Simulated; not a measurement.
# TiHf7O16, PBEsol: a self-consistent calculation at fixed positions

Program: an electronic-structure code (development build), plane waves with its own PAW datasets. The cell is a crystal's, with a point defect. It was generated, and needn't be a real material.

## Input

Lengths are in Å, energies in eV and positions fractional. Keys for the starting density, mixing and convergence are left out.

```yaml
crystal:
  lattice:
    - [0.0, 5.10566737, 5.10566737]
    - [5.10566737, 0.0, 5.10566737]
    - [5.10566737, 5.10566737, 0.0]
  atoms:
    - { symbol: Ti, position: [0.0, 0.0, 0.0], spin: 2.0 }
    - { symbol: Hf, position: [0.0, 0.0, 0.5] }
    - { symbol: Hf, position: [0.0, 0.5, 0.0] }
    - { symbol: Hf, position: [0.0, 0.5, 0.5] }
    - { symbol: Hf, position: [0.5, 0.0, 0.0] }
    - { symbol: Hf, position: [0.5, 0.0, 0.5] }
    - { symbol: Hf, position: [0.5, 0.5, 0.0] }
    - { symbol: Hf, position: [0.5, 0.5, 0.5] }
    - { symbol: O, position: [0.125, 0.125, 0.125] }
    - { symbol: O, position: [0.125, 0.125, 0.625] }
    - { symbol: O, position: [0.125, 0.625, 0.125] }
    - { symbol: O, position: [0.125, 0.625, 0.625] }
    - { symbol: O, position: [0.625, 0.125, 0.125] }
    - { symbol: O, position: [0.625, 0.125, 0.625] }
    - { symbol: O, position: [0.625, 0.625, 0.125] }
    - { symbol: O, position: [0.625, 0.625, 0.625] }
    - { symbol: O, position: [0.375, 0.375, 0.375] }
    - { symbol: O, position: [0.375, 0.375, 0.875] }
    - { symbol: O, position: [0.375, 0.875, 0.375] }
    - { symbol: O, position: [0.375, 0.875, 0.875] }
    - { symbol: O, position: [0.875, 0.375, 0.375] }
    - { symbol: O, position: [0.875, 0.375, 0.875] }
    - { symbol: O, position: [0.875, 0.875, 0.375] }
    - { symbol: O, position: [0.875, 0.875, 0.875] }
kpoints:
  mp_grid: { grid: [3, 3, 3], shift: [0.0, 0.0, 0.0] }
magnetization:
  spin_polarized: true
scf:
  occupations: { method: fermi_dirac }
hamiltonian:
  pseudopotentials: { kind: paw }
  xc: pbesol
basis:
  ecutwfc: 420
total_charge: -2
```

## Result

- Free energy: -120638.9065 eV per cell, -5026.6211 eV per atom (its zero depends on the PAW datasets)
- Energy extrapolated to zero smearing: -120638.7959 eV per cell
- Valence electrons: 292
- k-points at the start of the run: 4
- Spin: collinear

Electrons near each atom are the smooth valence density's integral over a sphere (radii in Å: Ti 1.40, Hf 1.40, O 0.95). The spheres may overlap, only waves up to 11 Å⁻¹ are summed, and the values aren't ionic charges. The spin moments are the program's own, from other spheres that don't overlap.

| Atom | Electrons | Spin moment, μB |
|---|---|---|
| Ti 1 | 11.12 | 1.03 |
| Hf 2 | 24.19 | 0.01 |
| Hf 3 | 24.19 | 0.01 |
| Hf 4 | 24.19 | 0.01 |
| Hf 5 | 24.19 | 0.01 |
| Hf 6 | 24.19 | 0.01 |
| Hf 7 | 24.19 | 0.01 |
| Hf 8 | 24.22 | 0.01 |
| O 9 | 5.77 | 0.00 |
| O 10 | 5.77 | 0.00 |
| O 11 | 5.77 | 0.00 |
| O 12 | 5.80 | 0.00 |
| O 13 | 5.77 | 0.00 |
| O 14 | 5.80 | 0.00 |
| O 15 | 5.80 | 0.00 |
| O 16 | 5.80 | 0.00 |
| O 17 | 5.80 | 0.00 |
| O 18 | 5.80 | 0.00 |
| O 19 | 5.80 | 0.00 |
| O 20 | 5.77 | 0.00 |
| O 21 | 5.80 | 0.00 |
| O 22 | 5.77 | 0.00 |
| O 23 | 5.77 | 0.00 |
| O 24 | 5.77 | 0.00 |

Long-wave Fourier components of the smooth valence density, as its integral over the cell times exp(-iG·r), in electrons:

| h k l | d, Å | Re | Im |
|---|---|---|---|
| 0 0 1 | 5.896 | -12.5 | 0.00 |
| 0 1 0 | 5.896 | -12.5 | 0.00 |
| 1 0 0 | 5.896 | -12.5 | 0.00 |
| 1 1 1 | 5.896 | -12.5 | 0.00 |
| 0 1 1 | 5.106 | -12.2 | 0.00 |
| 1 0 1 | 5.106 | -12.2 | 0.00 |
| 1 1 0 | 5.106 | -12.2 | 0.00 |
| 0 1 -1 | 3.610 | -10.9 | 0.00 |
| 1 0 -1 | 3.610 | -10.9 | 0.00 |
| 1 1 2 | 3.610 | -10.9 | 0.00 |
| 1 -1 0 | 3.610 | -10.9 | 0.00 |
| 1 2 1 | 3.610 | -10.9 | 0.00 |
| 2 1 1 | 3.610 | -10.9 | 0.00 |
| 0 1 2 | 3.079 | -10.2 | 0.00 |

This state isn't known to be the ground state.
